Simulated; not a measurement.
# S2CuPd, a composed functional: a self-consistent calculation at fixed positions

Program: an electronic-structure code (development build), plane waves with its own PAW datasets. The cell is a known structure type with other elements put in, then strained and with its atoms displaced. It was generated, and needn't be a real material.

## Input

Lengths are in Å, energies in eV and positions fractional. Keys for the starting density, mixing and convergence are left out.

```yaml
crystal:
  lattice:
    - [1.817682, 3.173101, 0.021812]
    - [-1.830835, 3.180695, 0.055821]
    - [-0.05555, 0.073212, 5.926141]
  atoms:
    - { symbol: S, position: [0.33485, 0.344937, 0.779744] }
    - { symbol: S, position: [0.681368, 0.645514, 0.254665] }
    - { symbol: Cu, position: [0.342429, 0.319808, 0.405098], spin: 1.0 }
    - { symbol: Pd, position: [0.003407, 0.004418, 0.003125], spin: 1.0 }
kpoints:
  mp_grid: { grid: [3, 3, 2], shift: [0, 0, 0] }
magnetization:
  spin_polarized: true
scf:
  occupations: { method: fermi_dirac }
hamiltonian:
  pseudopotentials: { kind: paw }
  xc: { exchange: pbe, correlation: pbe, exx: { coeff: 0.089 } }
basis:
  ecutwfc: 420
```

## Result

The hybrid ran on the mesh above. Its free energy and density were then corrected to a 6×6×3 mesh, by adding the change that a PBE run showed between the two meshes.

- Free energy: -15403.2661 eV per cell, -3850.8165 eV per atom (its zero depends on the PAW datasets)
- Valence electrons: 49
- k-points at the start of the run: 10
- Spin: collinear, with every site's spin moment under 0.01 μB

Electrons near each atom are the smooth valence density's integral over a sphere (radii in Å: S 1.32, Cu 1.40, Pd 1.40). The spheres may overlap, only waves up to 11 Å⁻¹ are summed, and the values aren't ionic charges.

| Atom | Electrons |
|---|---|
| S 1 | 5.30 |
| S 2 | 5.47 |
| Cu 3 | 18.82 |
| Pd 4 | 17.26 |

Long-wave Fourier components of the smooth valence density, as its integral over the cell times exp(-iG·r), in electrons:

| h k l | d, Å | Re | Im |
|---|---|---|---|
| 0 0 1 | 5.924 | 2.11 | -10.2 |
| 1 1 0 | 3.176 | 1.75 | 12.1 |
| 0 1 0 | 3.169 | 2.44 | -13.9 |
| 1 0 0 | 3.158 | 1.29 | -12.5 |
| 0 0 2 | 2.962 | 12.0 | 14.1 |
| 1 1 1 | 2.828 | 19.7 | -6.00 |
| 0 1 1 | 2.828 | 12.3 | 13.2 |
| 1 0 -1 | 2.792 | 19.8 | 5.12 |
| 1 0 1 | 2.782 | 14.4 | 13.0 |
| 1 1 -1 | 2.771 | 14.0 | -14.0 |
| 0 1 -1 | 2.762 | 19.1 | 6.50 |
| 0 1 2 | 2.195 | 18.3 | -9.80 |
| 1 1 2 | 2.193 | -2.96 | -3.00 |
| 1 0 -2 | 2.165 | -2.88 | 2.68 |

This state isn't known to be the ground state.
